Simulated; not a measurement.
# Se8Nb4Co4, PBE +U: a self-consistent calculation at fixed positions

Program: an electronic-structure code (development build), plane waves with its own PAW datasets. The cell is a known structure type with other elements put in, then strained and with its atoms displaced. It was generated, and needn't be a real material.

## Input

Lengths are in Å, energies in eV and positions fractional. Keys for the starting density, mixing and convergence are left out.

```yaml
crystal:
  lattice:
    - [7.745508, -0.006934, 0.079305]
    - [-0.005351, 5.957425, 0.032417]
    - [-3.371707, 0.038934, 6.9293]
  atoms:
    - { symbol: Se, position: [0.180993, 0.758522, 0.085653] }
    - { symbol: Se, position: [0.836624, 0.214555, 0.408253] }
    - { symbol: Se, position: [0.804922, 0.267504, 0.906652] }
    - { symbol: Se, position: [0.164055, 0.718012, 0.568723] }
    - { symbol: Se, position: [0.749806, 0.773537, 0.640119] }
    - { symbol: Se, position: [0.295762, 0.264618, 0.867365] }
    - { symbol: Se, position: [0.263918, 0.261129, 0.341755] }
    - { symbol: Se, position: [0.731077, 0.752846, 0.108715] }
    - { symbol: Nb, position: [0.508302, 0.475708, 0.190667] }
    - { symbol: Nb, position: [0.502099, 0.994339, 0.289323] }
    - { symbol: Nb, position: [0.511661, 0.556398, 0.822311] }
    - { symbol: Nb, position: [0.456606, 0.011249, 0.676707] }
    - { symbol: Co, position: [0.409461, 0.618215, 0.422589] }
    - { symbol: Co, position: [0.596406, 0.138966, 0.064921] }
    - { symbol: Co, position: [0.595851, 0.343972, 0.543938] }
    - { symbol: Co, position: [0.361574, 0.839377, 0.926208] }
kpoints:
  mp_grid: { grid: [3, 3, 3], shift: [0.5, 0.5, 0.5] }
magnetization:
  spin_polarized: false
scf:
  occupations: { method: gaussian, width: 0.1926 }
  lower_state_search: "off"
hamiltonian:
  pseudopotentials: { kind: paw }
  xc: pbe
  hubbard:
    projectors: all-electron-ortho-atomic
    sites:
      - { species: Co, l: d, u: 6.71, j: 0.58 }
      - { species: Nb, l: d, u: 1.68, j: 0.58 }
basis:
  ecutwfc: 420
```

## Result

- Free energy: -82448.4408 eV per cell, -5153.0276 eV per atom (its zero depends on the PAW datasets)
- Energy extrapolated to zero smearing: -82448.3687 eV per cell
- Valence electrons: 248
- k-points at the start of the run: 14
- Spin: not polarised

Electrons near each atom are the smooth valence density's integral over a sphere (radii in Å: Se 1.40, Nb 1.40, Co 1.39). The spheres may overlap, only waves up to 11 Å⁻¹ are summed, and the values aren't ionic charges.

| Atom | Electrons |
|---|---|
| Se 1 | 15.06 |
| Se 2 | 14.96 |
| Se 3 | 14.96 |
| Se 4 | 14.96 |
| Se 5 | 14.87 |
| Se 6 | 15.25 |
| Se 7 | 15.13 |
| Se 8 | 15.16 |
| Nb 9 | 11.47 |
| Nb 10 | 11.44 |
| Nb 11 | 11.54 |
| Nb 12 | 11.24 |
| Co 13 | 17.31 |
| Co 14 | 17.41 |
| Co 15 | 17.11 |
| Co 16 | 17.25 |

Eigenvalues of the Hubbard occupation matrices (for one spin):

- Nb 9 4d: 0.32 0.38 0.44 0.45 0.51
- Nb 10 4d: 0.32 0.40 0.42 0.46 0.50
- Nb 11 4d: 0.36 0.39 0.45 0.46 0.48
- Nb 12 4d: 0.34 0.38 0.39 0.46 0.52
- Co 13 3d: 0.56 0.79 0.86 0.90 0.93
- Co 14 3d: 0.66 0.75 0.85 0.88 0.91
- Co 15 3d: 0.44 0.82 0.88 0.92 0.95
- Co 16 3d: 0.61 0.68 0.88 0.92 0.95

Long-wave Fourier components of the smooth valence density, as its integral over the cell times exp(-iG·r), in electrons:

| h k l | d, Å | Re | Im |
|---|---|---|---|
| 1 0 0 | 6.999 | -75.6 | -3.11 |
| 0 0 1 | 6.963 | 3.87 | -4.17 |
| 1 0 -1 | 6.529 | -4.27 | -2.90 |
| 0 1 0 | 5.957 | -1.57 | 0.65 |
| 0 1 1 | 4.551 | 10.4 | 4.54 |
| 1 1 0 | 4.543 | 25.7 | 9.83 |
| 1 -1 0 | 4.530 | -19.6 | -1.70 |
| 0 1 -1 | 4.503 | 24.4 | 4.66 |
| 1 -1 -1 | 4.416 | -24.3 | -3.49 |
| 1 1 -1 | 4.385 | -22.4 | -4.81 |
| 1 0 1 | 4.130 | -5.64 | 1.66 |
| 2 0 -1 | 3.860 | -3.22 | 5.54 |
| 1 0 -2 | 3.842 | -26.5 | 8.81 |
| 2 0 0 | 3.500 | -29.6 | 6.48 |

This state isn't known to be the ground state.
